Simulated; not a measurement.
# AgSb2F12, a composed functional: a self-consistent calculation at fixed positions

Program: an electronic-structure code (development build), plane waves with its own PAW datasets. The cell matches entry 4027805 of the Crystallography Open Database, at 0.994 times its volume per atom.

## Input

Lengths are in Å, energies in eV and positions fractional. Keys for the starting density, mixing and convergence are left out.

```yaml
crystal:
  lattice:
    - [5.213135, 0.0, 0.0]
    - [2.280597, 4.956091, 0.0]
    - [0.149838, 2.300006, 8.452104]
  atoms:
    - { symbol: Ag, position: [0.5, 0.5, 0.5] }
    - { symbol: Sb, position: [0.73221, 0.01298, 0.234] }
    - { symbol: Sb, position: [0.26779, 0.98702, 0.766] }
    - { symbol: F, position: [0.3479, 0.2279, 0.2258] }
    - { symbol: F, position: [0.6521, 0.7721, 0.7742] }
    - { symbol: F, position: [0.7739, 0.2253, 0.3719] }
    - { symbol: F, position: [0.2261, 0.7747, 0.6281] }
    - { symbol: F, position: [0.6906, 0.773, 0.1338] }
    - { symbol: F, position: [0.3094, 0.227, 0.8662] }
    - { symbol: F, position: [0.7935, 0.2401, 0.0606] }
    - { symbol: F, position: [0.2065, 0.7599, 0.9394] }
    - { symbol: F, position: [0.6922, 0.7728, 0.431] }
    - { symbol: F, position: [0.3078, 0.2272, 0.569] }
    - { symbol: F, position: [0.1209, 0.792, 0.2899] }
    - { symbol: F, position: [0.8791, 0.208, 0.7101] }
kpoints:
  mp_grid: { grid: [4, 4, 2], shift: [0.5, 0.0, 0.5] }
magnetization:
  spin_polarized: false
scf:
  occupations: { method: fermi_dirac }
  lower_state_search: "off"
hamiltonian:
  pseudopotentials: { kind: paw }
  xc: { exchange: r2scan, correlation: pbe }
basis:
  ecutwfc: 500
```

## Result

- Free energy: -30317.3701 eV per cell, -2021.1580 eV per atom (its zero depends on the PAW datasets)
- Energy extrapolated to zero smearing: -30317.3056 eV per cell
- Valence electrons: 133
- k-points at the start of the run: 16
- Spin: not polarised

Electrons near each atom are the smooth valence density's integral over a sphere (radii in Å: Ag 1.40, Sb 1.40, F 0.96). The spheres may overlap, only waves up to 11 Å⁻¹ are summed, and the values aren't ionic charges.

| Atom | Electrons |
|---|---|
| Ag 1 | 17.86 |
| Sb 2 | 14.54 |
| Sb 3 | 14.54 |
| F 4 | 6.80 |
| F 5 | 6.80 |
| F 6 | 6.79 |
| F 7 | 6.79 |
| F 8 | 6.80 |
| F 9 | 6.80 |
| F 10 | 6.80 |
| F 11 | 6.80 |
| F 12 | 6.79 |
| F 13 | 6.79 |
| F 14 | 6.81 |
| F 15 | 6.81 |

Long-wave Fourier components of the smooth valence density, as the integral over the cell of the density times exp(-iG·r), in electrons:

| h k l | d, Å | Re | Im |
|---|---|---|---|
| 0 0 1 | 8.452 | -16.2 | 0.00 |
| 0 1 0 | 4.782 | 18.4 | 0.00 |
| 0 1 1 | 4.728 | 14.7 | 0.00 |
| 1 0 0 | 4.713 | -20.0 | 0.00 |
| 1 1 0 | 4.434 | 14.4 | 0.00 |
| 1 0 -1 | 4.298 | -15.4 | 0.00 |
| 0 0 2 | 4.226 | -13.5 | 0.00 |
| 1 1 1 | 4.198 | 15.1 | 0.00 |
| 1 0 1 | 3.956 | 42.4 | 0.00 |
| 0 1 -1 | 3.760 | 16.0 | 0.00 |
| 1 1 -1 | 3.702 | -40.1 | 0.00 |
| 0 1 2 | 3.683 | -39.4 | 0.00 |
| 1 1 2 | 3.322 | 16.7 | 0.00 |
| 1 0 -2 | 3.311 | -15.7 | 0.00 |

This state isn't known to be the ground state.
